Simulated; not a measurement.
# CuSbBa2O6, PBE: a self-consistent calculation at fixed positions

Program: an electronic-structure code (development build), plane waves with its own PAW datasets. The cell is a known structure type with other elements put in, at an estimated volume. It was generated, and needn't be a real material.

## Input

Lengths are in Å, energies in eV and positions fractional. Keys for the starting density, mixing and convergence are left out.

```yaml
crystal:
  lattice:
    - [0.0, 3.89160835, 3.89160835]
    - [3.89160835, 0.0, 3.89160835]
    - [3.89160835, 3.89160835, 0.0]
  atoms:
    - { symbol: Cu, position: [0.0, 0.0, 0.0], spin: 1.0 }
    - { symbol: Sb, position: [0.5, 0.5, 0.5] }
    - { symbol: Ba, position: [0.25, 0.25, 0.25] }
    - { symbol: Ba, position: [0.75, 0.75, 0.75] }
    - { symbol: O, position: [0.754393534, 0.245606466, 0.245606466] }
    - { symbol: O, position: [0.245606466, 0.754393534, 0.754393534] }
    - { symbol: O, position: [0.245606466, 0.754393534, 0.245606466] }
    - { symbol: O, position: [0.754393534, 0.245606466, 0.754393534] }
    - { symbol: O, position: [0.245606466, 0.245606466, 0.754393534] }
    - { symbol: O, position: [0.754393534, 0.754393534, 0.245606466] }
kpoints:
  mp_grid: { grid: [4, 4, 4], shift: [0.0, 0.0, 0.0] }
magnetization:
  spin_polarized: true
scf:
  occupations: { method: gaussian, width: 0.0367 }
hamiltonian:
  pseudopotentials: { kind: paw }
  xc: pbe
basis:
  ecutwfc: 420
```

## Result

- Free energy: -28414.5986 eV per cell, -2841.4599 eV per atom (its zero depends on the PAW datasets)
- Energy extrapolated to zero smearing: -28414.5986 eV per cell
- Valence electrons: 90
- k-points at the start of the run: 8
- Spin: collinear
- Total spin moment of the cell: about 0.4 μB

Electrons near each atom are the smooth valence density's integral over a sphere (radii in Å: Cu 1.40, Sb 1.40, Ba 1.40, O 0.95). The spheres may overlap, only waves up to 11 Å⁻¹ are summed, and the values aren't ionic charges. The spin moments are the program's own, from other spheres that don't overlap.

| Atom | Electrons | Spin moment, μB |
|---|---|---|
| Cu 1 | 19.84 | 0.21 |
| Sb 2 | 14.11 | 0.00 |
| Ba 3 | 7.52 | 0.00 |
| Ba 4 | 7.52 | 0.00 |
| O 5 | 5.75 | 0.03 |
| O 6 | 5.75 | 0.03 |
| O 7 | 5.75 | 0.03 |
| O 8 | 5.75 | 0.03 |
| O 9 | 5.75 | 0.03 |
| O 10 | 5.75 | 0.03 |

Long-wave Fourier components of the smooth valence density, as its integral over the cell times exp(-iG·r), in electrons:

| h k l | d, Å | Re | Im |
|---|---|---|---|
| 0 1 0 | 4.494 | 6.09 | 0.00 |
| 1 0 0 | 4.494 | 6.09 | 0.00 |
| 0 0 1 | 4.494 | 6.09 | 0.00 |
| 1 1 1 | 4.494 | 6.09 | 0.00 |
| 0 1 1 | 3.892 | 26.1 | 0.00 |
| 1 0 1 | 3.892 | 26.1 | 0.00 |
| 1 1 0 | 3.892 | 26.1 | 0.00 |
| 0 1 -1 | 2.752 | 19.2 | 0.00 |
| 1 0 -1 | 2.752 | 19.2 | 0.00 |
| 1 2 1 | 2.752 | 19.2 | 0.00 |
| 1 -1 0 | 2.752 | 19.2 | 0.00 |
| 2 1 1 | 2.752 | 19.2 | 0.00 |
| 1 1 2 | 2.752 | 19.2 | 0.00 |
| 1 2 0 | 2.347 | 5.39 | 0.00 |

This state isn't known to be the ground state.
